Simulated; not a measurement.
# CH3, PBE: a self-consistent calculation at fixed positions

Program: an electronic-structure code (development build), plane waves with its own PAW datasets. The system is an isolated atom, molecule or cluster in a periodic box.

## Input

Lengths are in Å, energies in eV and positions fractional. Keys for the starting density, mixing and convergence are left out.

```yaml
crystal:
  lattice:
    - [11.418906, 0.0, 0.0]
    - [0.0, 11.093436, 0.0]
    - [0.0, 0.0, 10.925116]
  atoms:
    - { symbol: C, position: [0.499476209, 0.516752198, 0.475538545], spin: 1.0 }
    - { symbol: H, position: [0.52761412, 0.426137197, 0.458738854] }
    - { symbol: H, position: [0.569943218, 0.573862803, 0.508670722] }
    - { symbol: H, position: [0.430056782, 0.51637007, 0.541261146] }
kpoints:
  mp_grid: { grid: [1, 1, 1], shift: [0.0, 0.0, 0.0] }
magnetization:
  spin_polarized: true
scf:
  occupations: { method: fermi_dirac }
hamiltonian:
  pseudopotentials: { kind: paw }
  xc: pbe
basis:
  ecutwfc: 420
```

## Result

- Free energy: -297.0454 eV per cell, -74.2614 eV per atom (its zero depends on the PAW datasets)
- Energy extrapolated to zero smearing: -297.0454 eV per cell
- Valence electrons: 7
- k-points at the start of the run: 1
- Spin: collinear
- Total spin moment of the cell: about 1.0 μB

Electrons near each atom are the smooth valence density's integral over a sphere (radii in Å: C 1.06, H 0.66). The spheres may overlap, only waves up to 11 Å⁻¹ are summed, and the values aren't ionic charges. The spin moments are the program's own, from other spheres that don't overlap.

| Atom | Electrons | Spin moment, μB |
|---|---|---|
| C 1 | 4.23 | 0.17 |
| H 2 | 0.89 | 0.00 |
| H 3 | 0.87 | 0.00 |
| H 4 | 0.90 | 0.00 |

Long-wave Fourier components of the smooth valence density, as its integral over the cell times exp(-iG·r), in electrons:

| h k l | d, Å | Re | Im |
|---|---|---|---|
| 1 0 0 | 11.419 | -6.56 | 0.14 |
| 0 1 0 | 11.093 | -6.52 | 0.52 |
| 0 0 1 | 10.925 | -6.61 | -0.59 |
| 1 1 0 | 7.957 | 6.06 | -0.55 |
| 1 -1 0 | 7.957 | 6.17 | 0.38 |
| 1 0 1 | 7.894 | 6.30 | 0.44 |
| 1 0 -1 | 7.894 | 6.09 | -0.71 |
| 0 1 1 | 7.784 | 6.09 | 0.03 |
| 0 1 -1 | 7.784 | 6.22 | -1.04 |
| 1 1 1 | 6.432 | -5.76 | -0.01 |
| 1 1 -1 | 6.432 | -5.69 | 1.08 |
| 1 -1 1 | 6.432 | -6.00 | -0.88 |
| 1 -1 -1 | 6.432 | -5.67 | 0.16 |
| 2 0 0 | 5.710 | 5.42 | -0.25 |

This state isn't known to be the ground state.
